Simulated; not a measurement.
# Tl8Sc4, PBEsol with spin-orbit coupling: a self-consistent calculation at fixed positions

Program: an electronic-structure code (development build), plane waves with its own PAW datasets. The cell is a known structure type with other elements put in, at an estimated volume. It was generated, and needn't be a real material.

## Input

Lengths are in Å, energies in eV and positions fractional. Keys for the starting density, mixing and convergence are left out.

```yaml
crystal:
  lattice:
    - [-5.789509, 0.0, 0.0]
    - [2.894754, 0.0, 9.784695]
    - [2.894754, 5.179318, 0.0]
  atoms:
    - { symbol: Tl, position: [0.04615, 0.0923, 0.25] }
    - { symbol: Tl, position: [0.20385, 0.4077, 0.25] }
    - { symbol: Tl, position: [0.95385, 0.9077, 0.75] }
    - { symbol: Tl, position: [0.79615, 0.5923, 0.75] }
    - { symbol: Tl, position: [0.4571, 0.25, 0.9142] }
    - { symbol: Tl, position: [0.7929, 0.25, 0.5858] }
    - { symbol: Tl, position: [0.5429, 0.75, 0.0858] }
    - { symbol: Tl, position: [0.2071, 0.75, 0.4142] }
    - { symbol: Sc, position: [0.49898, 0.99796, 0.25] }
    - { symbol: Sc, position: [0.75102, 0.50204, 0.25] }
    - { symbol: Sc, position: [0.50102, 0.00204, 0.75] }
    - { symbol: Sc, position: [0.24898, 0.49796, 0.75] }
kpoints:
  mp_grid: { grid: [4, 2, 4], shift: [0.0, 0.5, 0.0] }
magnetization:
  noncollinear: true
  spin_orbit: true
scf:
  occupations: { method: fermi_dirac }
hamiltonian:
  pseudopotentials: { kind: paw_fr }
  xc: pbesol
basis:
  ecutwfc: 420
```

## Result

- Free energy: -99092.6420 eV per cell, -8257.7202 eV per atom (its zero depends on the PAW datasets)
- Energy extrapolated to zero smearing: -99092.4644 eV per cell
- Valence electrons: 148
- k-points at the start of the run: 10
- Spin: spinor wavefunctions, with every site's spin moment under 0.01 μB

Electrons near each atom are the smooth valence density's integral over a sphere (radii in Å: Tl 1.40, Sc 1.40). The spheres may overlap, only waves up to 11 Å⁻¹ are summed, and the values aren't ionic charges.

| Atom | Electrons |
|---|---|
| Tl 1 | 11.37 |
| Tl 2 | 11.37 |
| Tl 3 | 11.37 |
| Tl 4 | 11.37 |
| Tl 5 | 11.40 |
| Tl 6 | 11.40 |
| Tl 7 | 11.40 |
| Tl 8 | 11.40 |
| Sc 9 | 9.61 |
| Sc 10 | 9.61 |
| Sc 11 | 9.61 |
| Sc 12 | 9.61 |

Long-wave Fourier components of the smooth valence density, as its integral over the cell times exp(-iG·r), in electrons:

| h k l | d, Å | Re | Im |
|---|---|---|---|
| 1 -1 -1 | 4.893 | 6.19 | 0.00 |
| 1 0 0 | 4.893 | -6.19 | 0.00 |
| 1 0 -1 | 4.893 | -6.19 | 0.00 |
| 1 -1 0 | 4.893 | -6.19 | 0.00 |
| 0 2 0 | 4.892 | 10.4 | 0.00 |
| 0 1 1 | 4.578 | -0.87 | 0.00 |
| 0 1 -1 | 4.578 | 0.87 | 0.00 |
| 1 1 0 | 3.995 | -5.54 | 0.00 |
| 1 -2 0 | 3.995 | -5.54 | 0.00 |
| 1 -2 -1 | 3.995 | -5.54 | 0.00 |
| 1 1 -1 | 3.995 | 5.54 | 0.00 |
| 1 2 -1 | 3.094 | 13.3 | 0.00 |
| 1 -3 0 | 3.094 | 13.3 | 0.00 |
| 1 -3 -1 | 3.094 | -13.3 | 0.00 |

This state isn't known to be the ground state.
